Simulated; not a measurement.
# Fe4Ni4Sb4, PBE: a self-consistent calculation at fixed positions

Program: an electronic-structure code (development build), plane waves with its own PAW datasets. The cell is a crystal's, with a point defect. It was generated, and needn't be a real material.

## Input

Lengths are in Å, energies in eV and positions fractional. Keys for the starting density, mixing and convergence are left out.

```yaml
crystal:
  lattice:
    - [6.300136, -0.147368, 0.016511]
    - [-0.147368, 6.06277, -0.158737]
    - [0.016511, -0.158737, 6.177641]
  atoms:
    - { symbol: Fe, position: [0.009597, 0.997655, 0.005425] }
    - { symbol: Ni, position: [0.507409, 0.005309, 0.509182] }
    - { symbol: Ni, position: [0.49957, 0.493299, 0.996355] }
    - { symbol: Ni, position: [0.992033, 0.501884, 0.492818] }
    - { symbol: Sb, position: [0.381874, 0.370933, 0.364634] }
    - { symbol: Sb, position: [0.132196, 0.625771, 0.87234] }
    - { symbol: Sb, position: [0.876576, 0.122677, 0.631445] }
    - { symbol: Sb, position: [0.62341, 0.877357, 0.130501] }
    - { symbol: Fe, position: [0.614994, 0.621724, 0.624846] }
    - { symbol: Fe, position: [0.888803, 0.381144, 0.128479] }
    - { symbol: Fe, position: [0.122906, 0.878218, 0.38574] }
    - { symbol: Ni, position: [0.385562, 0.121916, 0.881446] }
kpoints:
  mp_grid: { grid: [3, 3, 3], shift: [0.0, 0.5, 0.5] }
magnetization:
  spin_polarized: false
scf:
  occupations: { method: fermi_dirac }
  lower_state_search: "off"
hamiltonian:
  pseudopotentials: { kind: paw }
  xc: pbe
basis:
  ecutwfc: 420
```

## Result

- Free energy: -67209.4027 eV per cell, -5600.7836 eV per atom (its zero depends on the PAW datasets)
- Energy extrapolated to zero smearing: -67208.9553 eV per cell
- Valence electrons: 196
- k-points at the start of the run: 14
- Spin: not polarised

Electrons near each atom are the smooth valence density's integral over a sphere (radii in Å: Fe 1.40, Ni 1.38, Sb 1.40). The spheres may overlap, only waves up to 11 Å⁻¹ are summed, and the values aren't ionic charges.

| Atom | Electrons |
|---|---|
| Fe 1 | 15.65 |
| Ni 2 | 17.69 |
| Ni 3 | 17.69 |
| Ni 4 | 17.66 |
| Sb 5 | 13.07 |
| Sb 6 | 13.09 |
| Sb 7 | 13.10 |
| Sb 8 | 13.07 |
| Fe 9 | 15.25 |
| Fe 10 | 15.25 |
| Fe 11 | 15.25 |
| Ni 12 | 17.31 |

Long-wave Fourier components of the smooth valence density, as the integral over the cell of the density times exp(-iG·r), in electrons:

| h k l | d, Å | Re | Im |
|---|---|---|---|
| 1 0 0 | 6.295 | -4.76 | -1.63 |
| 0 0 1 | 6.171 | -0.49 | 1.21 |
| 0 1 0 | 6.052 | -0.21 | -2.30 |
| 1 -1 0 | 4.470 | -3.01 | -7.78 |
| 0 1 -1 | 4.437 | -1.42 | -8.71 |
| 1 0 1 | 4.414 | -2.98 | -11.6 |
| 1 0 -1 | 4.399 | -4.89 | 3.76 |
| 1 1 0 | 4.263 | -3.99 | -2.70 |
| 0 1 1 | 4.213 | -1.48 | -3.89 |
| 1 -1 1 | 3.692 | 24.7 | 0.56 |
| 1 1 -1 | 3.565 | 21.3 | 2.16 |
| 1 -1 -1 | 3.552 | 22.8 | -3.27 |
| 1 1 1 | 3.453 | 20.3 | -0.95 |
| 2 0 0 | 3.147 | 59.5 | 0.77 |

This state isn't known to be the ground state. Spin polarisation was switched off, and a magnetic state may lie much lower.
